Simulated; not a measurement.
# CaBC4N4, a composed functional: a self-consistent calculation at fixed positions

Program: an electronic-structure code (development build), plane waves with its own PAW datasets. The cell is a known structure type with other elements put in, at an estimated volume. It was generated, and needn't be a real material.

## Input

Lengths are in Å, energies in eV and positions fractional. Keys for the starting density, mixing and convergence are left out.

```yaml
crystal:
  lattice:
    - [5.878668, 0.0, 0.0]
    - [0.0, 5.878668, 0.0]
    - [0.0, 0.0, 5.878668]
  atoms:
    - { symbol: Ca, position: [0.5, 0.5, 0.5] }
    - { symbol: B, position: [0.0, 0.0, 0.0] }
    - { symbol: C, position: [0.83314, 0.16686, 0.16686] }
    - { symbol: C, position: [0.16686, 0.16686, 0.83314] }
    - { symbol: C, position: [0.16686, 0.83314, 0.16686] }
    - { symbol: C, position: [0.83314, 0.83314, 0.83314] }
    - { symbol: "N", position: [0.7129, 0.2871, 0.2871] }
    - { symbol: "N", position: [0.2871, 0.2871, 0.7129] }
    - { symbol: "N", position: [0.2871, 0.7129, 0.2871] }
    - { symbol: "N", position: [0.7129, 0.7129, 0.7129] }
kpoints:
  mp_grid: { grid: [3, 3, 3], shift: [0.0, 0.0, 0.0] }
magnetization:
  spin_polarized: false
scf:
  occupations: { method: fermi_dirac, width: 0.1016 }
  lower_state_search: "off"
hamiltonian:
  pseudopotentials: { kind: paw }
  xc: { exchange: r2scan, correlation: pbe }
basis:
  ecutwfc: 500
```

## Result

- Free energy: -4522.5668 eV per cell, -452.2567 eV per atom (its zero depends on the PAW datasets)
- Energy extrapolated to zero smearing: -4522.4584 eV per cell
- Valence electrons: 49
- k-points at the start of the run: 4
- Spin: not polarised

Electrons near each atom are the smooth valence density's integral over a sphere (radii in Å: Ca 1.40, B 1.15, C 1.06, N 1.02). The spheres may overlap, only waves up to 11 Å⁻¹ are summed, and the values aren't ionic charges.

| Atom | Electrons |
|---|---|
| Ca 1 | 8.84 |
| B 2 | 3.27 |
| C 3 | 4.41 |
| C 4 | 4.41 |
| C 5 | 4.41 |
| C 6 | 4.41 |
| N 7 | 5.24 |
| N 8 | 5.24 |
| N 9 | 5.24 |
| N 10 | 5.24 |

Long-wave Fourier components of the smooth valence density, as its integral over the cell times exp(-iG·r), in electrons:

| h k l | d, Å | Re | Im |
|---|---|---|---|
| 0 0 1 | 5.879 | -3.33 | 0.00 |
| 0 1 0 | 5.879 | -3.33 | 0.00 |
| 1 0 0 | 5.879 | -3.33 | 0.00 |
| 0 1 1 | 4.157 | 12.7 | 0.00 |
| 0 1 -1 | 4.157 | 12.7 | 0.00 |
| 1 0 1 | 4.157 | 12.7 | 0.00 |
| 1 0 -1 | 4.157 | 12.7 | 0.00 |
| 1 1 0 | 4.157 | 12.7 | 0.00 |
| 1 -1 0 | 4.157 | 12.7 | 0.00 |
| 1 1 1 | 3.394 | -3.62 | -20.3 |
| 1 1 -1 | 3.394 | -3.62 | 20.3 |
| 1 -1 1 | 3.394 | -3.62 | 20.3 |
| 1 -1 -1 | 3.394 | -3.62 | -20.3 |
| 0 0 2 | 2.939 | -9.28 | 0.00 |

This state isn't known to be the ground state.
